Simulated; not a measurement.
# Ca2C2O6, r2SCAN: a self-consistent calculation at fixed positions

Program: an electronic-structure code (development build), plane waves with its own PAW datasets. The cell matches entry 9000966 of the Crystallography Open Database, at 0.980 times its volume per atom.

## Input

Lengths are in Å, energies in eV and positions fractional. Keys for the starting density, mixing and convergence are left out.

```yaml
crystal:
  lattice:
    - [2.47538535, 1.42916751, 5.66895032]
    - [-2.47538535, 1.42916751, 5.66895032]
    - [0.0, -2.85832508, 5.66895032]
  atoms:
    - { symbol: Ca, position: [0.0, 0.0, 0.0] }
    - { symbol: Ca, position: [0.5, 0.5, 0.5] }
    - { symbol: C, position: [0.25, 0.25, 0.25] }
    - { symbol: C, position: [0.75, 0.75, 0.75] }
    - { symbol: O, position: [0.5062, 0.9938, 0.25] }
    - { symbol: O, position: [0.25, 0.5062, 0.9938] }
    - { symbol: O, position: [0.9938, 0.25, 0.5062] }
    - { symbol: O, position: [0.4938, 0.0062, 0.75] }
    - { symbol: O, position: [0.75, 0.4938, 0.0062] }
    - { symbol: O, position: [0.0062, 0.75, 0.4938] }
kpoints:
  mp_grid: { grid: [4, 4, 4], shift: [0.0, 0.0, 0.0] }
magnetization:
  spin_polarized: false
scf:
  occupations: { method: fermi_dirac, width: 0.071 }
  lower_state_search: "off"
hamiltonian:
  pseudopotentials: { kind: paw }
  xc: r2scan
basis:
  ecutwfc: 500
```

## Result

- Free energy: -7566.8439 eV per cell, -756.6844 eV per atom (its zero depends on the PAW datasets)
- Energy extrapolated to zero smearing: -7566.8439 eV per cell
- Valence electrons: 64
- k-points at the start of the run: 13
- Spin: not polarised

Electrons near each atom are the smooth valence density's integral over a sphere (radii in Å: Ca 1.40, C 1.06, O 0.95). The spheres may overlap, only waves up to 11 Å⁻¹ are summed, and the values aren't ionic charges.

| Atom | Electrons |
|---|---|
| Ca 1 | 8.54 |
| Ca 2 | 8.54 |
| C 3 | 6.18 |
| C 4 | 6.18 |
| O 5 | 6.04 |
| O 6 | 6.04 |
| O 7 | 6.04 |
| O 8 | 6.04 |
| O 9 | 6.04 |
| O 10 | 6.04 |

Long-wave Fourier components of the smooth valence density, as its integral over the cell times exp(-iG·r), in electrons:

| h k l | d, Å | Re | Im |
|---|---|---|---|
| 1 0 1 | 3.828 | -0.94 | 0.00 |
| 0 1 1 | 3.828 | -0.94 | 0.00 |
| 1 1 0 | 3.828 | -0.94 | 0.00 |
| 1 1 2 | 3.019 | 23.6 | 0.00 |
| 2 1 1 | 3.019 | 23.6 | 0.00 |
| 1 2 1 | 3.019 | 23.6 | 0.00 |
| 2 2 2 | 2.834 | -19.3 | 0.00 |
| 1 -1 0 | 2.475 | 4.01 | 0.00 |
| 0 1 -1 | 2.475 | 4.01 | 0.00 |
| 1 0 -1 | 2.475 | 4.01 | 0.00 |
| 2 0 1 | 2.268 | -14.9 | 0.00 |
| 0 1 2 | 2.268 | -14.9 | 0.00 |
| 0 2 1 | 2.268 | 14.9 | 0.00 |
| 1 0 2 | 2.268 | 14.9 | 0.00 |

This state isn't known to be the ground state.
